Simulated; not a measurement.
# ZrOs, PBE with spin-orbit coupling: a self-consistent calculation at fixed positions

Program: an electronic-structure code (development build), plane waves with its own PAW datasets. The cell matches entry 1523503 of the Crystallography Open Database, at 1.048 times its volume per atom.

## Input

Lengths are in Å, energies in eV and positions fractional. Keys for the starting density, mixing and convergence are left out.

```yaml
crystal:
  lattice:
    - [3.314947, 0.0, 0.0]
    - [0.0, 3.314947, 0.0]
    - [0.0, 0.0, 3.314947]
  atoms:
    - { symbol: Zr, position: [0.5, 0.5, 0.5] }
    - { symbol: Os, position: [0.0, 0.0, 0.0] }
kpoints:
  mp_grid: { grid: [5, 5, 5], shift: [0.0, 0.0, 0.0] }
magnetization:
  noncollinear: true
  spin_orbit: true
scf:
  occupations: { method: cold, width: 0.0238 }
hamiltonian:
  pseudopotentials: { kind: paw_fr }
  xc: pbe
basis:
  ecutwfc: 420
```

## Result

- Free energy: -15599.6161 eV per cell, -7799.8081 eV per atom (its zero depends on the PAW datasets)
- Energy extrapolated to zero smearing: -15599.6162 eV per cell
- Valence electrons: 28
- k-points at the start of the run: 10
- Spin: spinor wavefunctions, with every site's spin moment under 0.01 μB

Electrons near each atom are the smooth valence density's integral over a sphere (radii in Å: Zr 1.40, Os 1.40). The spheres may overlap, only waves up to 11 Å⁻¹ are summed, and the values aren't ionic charges.

| Atom | Electrons |
|---|---|
| Zr 1 | 10.16 |
| Os 2 | 14.81 |

Long-wave Fourier components of the smooth valence density, as its integral over the cell times exp(-iG·r), in electrons:

| h k l | d, Å | Re | Im |
|---|---|---|---|
| 0 0 1 | 3.315 | 3.40 | 0.00 |
| 0 1 0 | 3.315 | 3.40 | 0.00 |
| 1 0 0 | 3.315 | 3.40 | 0.00 |
| 0 1 1 | 2.344 | 10.8 | 0.00 |
| 0 1 -1 | 2.344 | 10.8 | 0.00 |
| 1 0 1 | 2.344 | 10.8 | 0.00 |
| 1 0 -1 | 2.344 | 10.8 | 0.00 |
| 1 1 0 | 2.344 | 10.8 | 0.00 |
| 1 -1 0 | 2.344 | 10.8 | 0.00 |
| 1 1 1 | 1.914 | 1.72 | 0.00 |
| 1 1 -1 | 1.914 | 1.72 | 0.00 |
| 1 -1 1 | 1.914 | 1.72 | 0.00 |
| 1 -1 -1 | 1.914 | 1.72 | 0.00 |
| 0 0 2 | 1.657 | 5.30 | 0.00 |

This state isn't known to be the ground state.
